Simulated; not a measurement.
# O2N4H8C2Te, PBE: a self-consistent calculation at fixed positions

Program: an electronic-structure code (development build), plane waves with its own PAW datasets. The cell is a crystal's, with a point defect. It was generated, and needn't be a real material.

## Input

Lengths are in Å, energies in eV and positions fractional. Keys for the starting density, mixing and convergence are left out.

```yaml
crystal:
  lattice:
    - [6.044429, -0.029331, -0.057435]
    - [-0.029331, 6.047226, 0.021313]
    - [-0.04825, 0.017905, 5.046135]
  atoms:
    - { symbol: O, position: [0.980355, 0.501134, 0.614864] }
    - { symbol: O, position: [0.531807, 0.988574, 0.412149] }
    - { symbol: "N", position: [0.152963, 0.642218, 0.181619] }
    - { symbol: "N", position: [0.649956, 0.854827, 0.842726] }
    - { symbol: "N", position: [0.866114, 0.342572, 0.180826] }
    - { symbol: "N", position: [0.366418, 0.153034, 0.806968] }
    - { symbol: H, position: [0.274346, 0.747492, 0.307987] }
    - { symbol: H, position: [0.766711, 0.751227, 0.686425] }
    - { symbol: H, position: [0.736299, 0.239949, 0.252928] }
    - { symbol: H, position: [0.241821, 0.249983, 0.732412] }
    - { symbol: H, position: [0.126339, 0.62887, 0.966185] }
    - { symbol: H, position: [0.630018, 0.877447, 0.025563] }
    - { symbol: H, position: [0.875942, 0.372371, 0.990874] }
    - { symbol: H, position: [0.338645, 0.124579, 0.02644] }
    - { symbol: C, position: [0.015963, 0.49969, 0.333982] }
    - { symbol: C, position: [0.505826, 0.981204, 0.65703] }
    - { symbol: Te, position: [0.018109, 0.065012, 0.506885] }
kpoints:
  mp_grid: { grid: [3, 3, 4], shift: [0.0, 0.5, 0.5] }
magnetization:
  spin_polarized: false
scf:
  occupations: { method: fermi_dirac }
  lower_state_search: "off"
hamiltonian:
  pseudopotentials: { kind: paw }
  xc: pbe
basis:
  ecutwfc: 420
```

## Result

- Free energy: -10274.0543 eV per cell, -604.3561 eV per atom (its zero depends on the PAW datasets)
- Energy extrapolated to zero smearing: -10273.9840 eV per cell
- Valence electrons: 64
- k-points at the start of the run: 18
- Spin: not polarised

Electrons near each atom are the smooth valence density's integral over a sphere (radii in Å: O 0.95, N 1.02, H 0.66, C 1.06, Te 1.40). The spheres may overlap, only waves up to 11 Å⁻¹ are summed, and the values aren't ionic charges.

| Atom | Electrons |
|---|---|
| O 1 | 5.67 |
| O 2 | 5.93 |
| N 3 | 5.27 |
| N 4 | 5.31 |
| N 5 | 5.39 |
| N 6 | 5.23 |
| H 7 | 0.71 |
| H 8 | 0.61 |
| H 9 | 0.85 |
| H 10 | 0.96 |
| H 11 | 0.78 |
| H 12 | 1.08 |
| H 13 | 1.02 |
| H 14 | 0.76 |
| C 15 | 4.46 |
| C 16 | 4.91 |
| Te 17 | 14.08 |

Long-wave Fourier components of the smooth valence density, as its integral over the cell times exp(-iG·r), in electrons:

| h k l | d, Å | Re | Im |
|---|---|---|---|
| 0 1 0 | 6.047 | 12.8 | -5.07 |
| 1 0 0 | 6.043 | 13.7 | -0.09 |
| 0 0 1 | 5.045 | -14.9 | 1.07 |
| 1 -1 0 | 4.295 | -11.4 | 5.81 |
| 1 1 0 | 4.254 | -12.9 | -5.33 |
| 1 0 -1 | 3.910 | -10.5 | 7.24 |
| 0 1 1 | 3.887 | -10.5 | 11.1 |
| 0 1 -1 | 3.861 | -11.1 | -2.90 |
| 1 0 1 | 3.837 | -11.1 | -5.80 |
| 1 -1 -1 | 3.301 | -5.10 | -12.7 |
| 1 1 -1 | 3.266 | -2.82 | 15.2 |
| 1 -1 1 | 3.241 | -1.38 | 7.07 |
| 1 1 1 | 3.239 | -1.77 | -5.33 |
| 0 2 0 | 3.023 | 13.1 | -5.91 |

This state isn't known to be the ground state.
